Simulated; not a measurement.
# Na6Al2P4, a composed functional: a self-consistent calculation at fixed positions

Program: an electronic-structure code (development build), plane waves with its own PAW datasets. The cell is strained, with displaced atoms. It was generated, and needn't be a real material.

## Input

Lengths are in Å, energies in eV and positions fractional. Keys for the starting density, mixing and convergence are left out.

```yaml
crystal:
  lattice:
    - [-0.018062, 0.010092, 5.837057]
    - [6.52463, -0.009205, -0.020131]
    - [3.26238, 6.394117, -2.917638]
  atoms:
    - { symbol: Na, position: [0.319672, 0.475704, 0.061661] }
    - { symbol: Na, position: [0.70742, 0.526292, 0.978219] }
    - { symbol: Al, position: [0.223255, 0.020454, 0.963567] }
    - { symbol: Al, position: [0.765741, 0.963247, 0.987967] }
    - { symbol: P, position: [0.128857, 0.128093, 0.210706] }
    - { symbol: P, position: [0.909072, 0.918723, 0.846036] }
    - { symbol: P, position: [0.404969, 0.26775, 0.796986] }
    - { symbol: P, position: [0.581696, 0.772329, 0.197005] }
    - { symbol: Na, position: [0.310506, 0.948728, 0.618853] }
    - { symbol: Na, position: [0.720956, 0.997222, 0.409797] }
    - { symbol: Na, position: [0.21351, 0.578344, 0.370327] }
    - { symbol: Na, position: [0.821501, 0.396093, 0.59988] }
kpoints:
  mp_grid: { grid: [4, 3, 3], shift: [0.5, 0.5, 0.5] }
magnetization:
  spin_polarized: false
scf:
  occupations: { method: fermi_dirac }
  lower_state_search: "off"
hamiltonian:
  pseudopotentials: { kind: paw }
  xc: { exchange: { slater: 0.49, b88: 0.51 }, correlation: vwn5 }
basis:
  ecutwfc: 420
```

## Result

- Free energy: -12971.9927 eV per cell, -1080.9994 eV per atom (its zero depends on the PAW datasets)
- Energy extrapolated to zero smearing: -12971.9923 eV per cell
- Valence electrons: 80
- k-points at the start of the run: 18
- Spin: not polarised

Electrons near each atom are the smooth valence density's integral over a sphere (radii in Å: Na 1.40, Al 1.40, P 1.39). The spheres may overlap, only waves up to 11 Å⁻¹ are summed, and the values aren't ionic charges.

| Atom | Electrons |
|---|---|
| Na 1 | 8.45 |
| Na 2 | 8.39 |
| Al 3 | 3.08 |
| Al 4 | 3.29 |
| P 5 | 4.50 |
| P 6 | 5.34 |
| P 7 | 4.74 |
| P 8 | 4.82 |
| Na 9 | 8.35 |
| Na 10 | 8.34 |
| Na 11 | 8.28 |
| Na 12 | 8.30 |

Long-wave Fourier components of the smooth valence density, as the integral over the cell of the density times exp(-iG·r), in electrons:

| h k l | d, Å | Re | Im |
|---|---|---|---|
| 0 0 1 | 6.404 | 0.71 | -2.05 |
| 0 1 0 | 5.820 | -3.44 | 0.81 |
| 0 1 1 | 5.807 | -4.55 | 4.23 |
| 1 0 0 | 5.318 | -4.75 | -0.75 |
| 1 0 -1 | 5.304 | -0.18 | -0.85 |
| 1 -1 -1 | 4.364 | 2.36 | -0.18 |
| 1 1 0 | 4.337 | 2.09 | -0.58 |
| 1 -1 0 | 3.614 | -1.05 | 3.81 |
| 1 -1 -2 | 3.599 | 9.64 | -5.79 |
| 1 1 1 | 3.592 | 13.8 | 1.12 |
| 1 1 -1 | 3.590 | -11.1 | -0.54 |
| 0 1 -1 | 3.577 | -17.2 | -3.47 |
| 0 1 2 | 3.568 | -16.0 | 3.97 |
| 1 0 1 | 3.451 | -8.67 | 0.50 |

This state isn't known to be the ground state.
